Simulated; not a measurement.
# Se2Nd2, r2SCAN +U: a self-consistent calculation at fixed positions

Program: an electronic-structure code (development build), plane waves with its own PAW datasets. The cell matches entry 1537356 of the Crystallography Open Database, at 1.048 times its volume per atom.

## Input

Lengths are in Å, energies in eV and positions fractional. Keys for the starting density, mixing and convergence are left out.

```yaml
crystal:
  lattice:
    - [0.0, 5.9708621, 5.9708621]
    - [2.98543105, 0.0, 2.98543105]
    - [2.98543105, 2.98543105, 0.0]
  atoms:
    - { symbol: Se, position: [0.25, 0.5, 0.5] }
    - { symbol: Se, position: [0.75, 0.5, 0.5] }
    - { symbol: Nd, position: [0.0, 0.0, 0.0], spin: 3.0 }
    - { symbol: Nd, position: [0.5, 0.0, 0.0], spin: 3.0 }
kpoints:
  mp_grid: { grid: [3, 5, 5], shift: [0.5, 0.0, 0.0] }
magnetization:
  spin_polarized: true
scf:
  occupations: { method: fermi_dirac }
hamiltonian:
  pseudopotentials: { kind: paw }
  xc: r2scan
  hubbard:
    projectors: all-electron-ortho-atomic
    sites: [{ species: Nd, l: f, u: 3.99, j: 0.66 }]
basis:
  ecutwfc: 500
```

## Result

- Free energy: -25656.6986 eV per cell, -6414.1746 eV per atom (its zero depends on the PAW datasets)
- Energy extrapolated to zero smearing: -25656.6623 eV per cell
- Valence electrons: 60
- k-points at the start of the run: 38 (the crystal's symmetry wasn't imposed)
- Spin: collinear
- Total spin moment of the cell: about 7.8 μB

Electrons near each atom are the smooth valence density's integral over a sphere (radii in Å: Se 1.40, Nd 1.40). The spheres may overlap, only waves up to 11 Å⁻¹ are summed, and the values aren't ionic charges. The spin moments are the program's own, from other spheres that don't overlap.

| Atom | Electrons | Spin moment, μB |
|---|---|---|
| Se 1 | 15.30 | -0.05 |
| Se 2 | 15.30 | -0.05 |
| Nd 3 | 11.71 | 3.76 |
| Nd 4 | 11.65 | 3.64 |

Long-wave Fourier components of the smooth valence density, as its integral over the cell times exp(-iG·r), in electrons:

| h k l | d, Å | Re | Im |
|---|---|---|---|
| 1 0 0 | 6.895 | 0.03 | 0.00 |
| 1 1 1 | 3.601 | 0.05 | 0.00 |
| 1 0 1 | 3.601 | 0.05 | 0.00 |
| 1 1 0 | 3.601 | 0.05 | 0.00 |
| 0 1 0 | 3.447 | -8.20 | 0.00 |
| 2 0 0 | 3.447 | -8.22 | 0.00 |
| 2 1 1 | 3.447 | -8.20 | 0.00 |
| 0 0 1 | 3.447 | -8.20 | 0.00 |
| 0 1 1 | 2.985 | 35.3 | 0.00 |
| 2 0 1 | 2.985 | 35.3 | 0.00 |
| 2 1 0 | 2.985 | 35.3 | 0.00 |
| 3 1 1 | 2.740 | 0.06 | 0.00 |
| 1 0 -1 | 2.740 | 0.06 | 0.00 |
| 1 -1 0 | 2.740 | 0.06 | 0.00 |

This state isn't known to be the ground state. An open f shell has many self-consistent states, and a run often ends in a higher one.
